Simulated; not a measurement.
# Ni2, PBE with spin-orbit coupling: a self-consistent calculation at fixed positions

Program: an electronic-structure code (development build), plane waves with its own PAW datasets. The cell is a known structure type with other elements put in, at an estimated volume. It was generated, and needn't be a real material.

## Input

Lengths are in Å, energies in eV and positions fractional. Keys for the starting density, mixing and convergence are left out.

```yaml
crystal:
  lattice:
    - [1.246222, 2.158517, 0.0]
    - [-1.246222, 2.158517, 0.0]
    - [0.0, 0.0, 4.044815]
  atoms:
    - { symbol: Ni, position: [0.33333, 0.33334, 0.25], spin: 1.28, spin_axis: [0.8915, 0.28261, 0.35405] }
    - { symbol: Ni, position: [0.66666, 0.66667, 0.75], spin: 1.28, spin_axis: [0.17709, -0.93677, 0.30183] }
kpoints:
  mp_grid: { grid: [8, 8, 5], shift: [0.0, 0.0, 0.0] }
magnetization:
  noncollinear: true
  spin_orbit: true
scf:
  occupations: { method: fermi_dirac, width: 0.1357 }
hamiltonian:
  pseudopotentials: { kind: paw_fr }
  xc: pbe
basis:
  ecutwfc: 420
```

## Result

The moments were held by a constraint that the input above leaves out: spin_locking {"lock_directions": true}.

- Free energy: -11680.0749 eV per cell, -5840.0375 eV per atom (its zero depends on the PAW datasets)
- Energy extrapolated to zero smearing: -11679.9331 eV per cell
- Valence electrons: 36
- k-points at the start of the run: 320
- Spin: spinor wavefunctions
- Total spin moment of the cell: about (0.4, -0.2, 0.2) μB

Electrons near each atom are the smooth valence density's integral over a sphere (radii in Å: Ni 1.38). The spheres may overlap, only waves up to 11 Å⁻¹ are summed, and the values aren't ionic charges. The spin moments are the program's own, under a smooth weight round each atom that overlaps its neighbours', so an atom can show some of a neighbour's spin and they needn't add up to the total.

| Atom | Electrons | Spin moment (x, y, z), μB |
|---|---|---|
| Ni 1 | 18.05 | 0.31, 0.10, 0.12 |
| Ni 2 | 18.05 | 0.06, -0.33, 0.10 |

Long-wave Fourier components of the smooth valence density, as its integral over the cell times exp(-iG·r), in electrons:

| h k l | d, Å | Re | Im |
|---|---|---|---|
| 0 1 0 | 2.159 | -11.1 | 0.00 |
| 1 0 0 | 2.159 | -11.1 | 0.00 |
| 1 1 0 | 2.159 | -11.1 | 0.00 |
| 0 0 2 | 2.022 | -21.1 | 0.00 |
| 0 1 1 | 1.904 | -17.3 | 0.00 |
| 0 1 -1 | 1.904 | 17.3 | 0.00 |
| 1 0 1 | 1.904 | -17.3 | 0.00 |
| 1 0 -1 | 1.904 | 17.3 | 0.00 |
| 1 1 1 | 1.904 | 17.3 | 0.00 |
| 1 1 -1 | 1.904 | -17.3 | 0.00 |
| 0 1 2 | 1.476 | 7.67 | 0.00 |
| 0 1 -2 | 1.476 | 7.67 | 0.00 |
| 1 0 2 | 1.476 | 7.67 | 0.00 |
| 1 0 -2 | 1.476 | 7.67 | 0.00 |
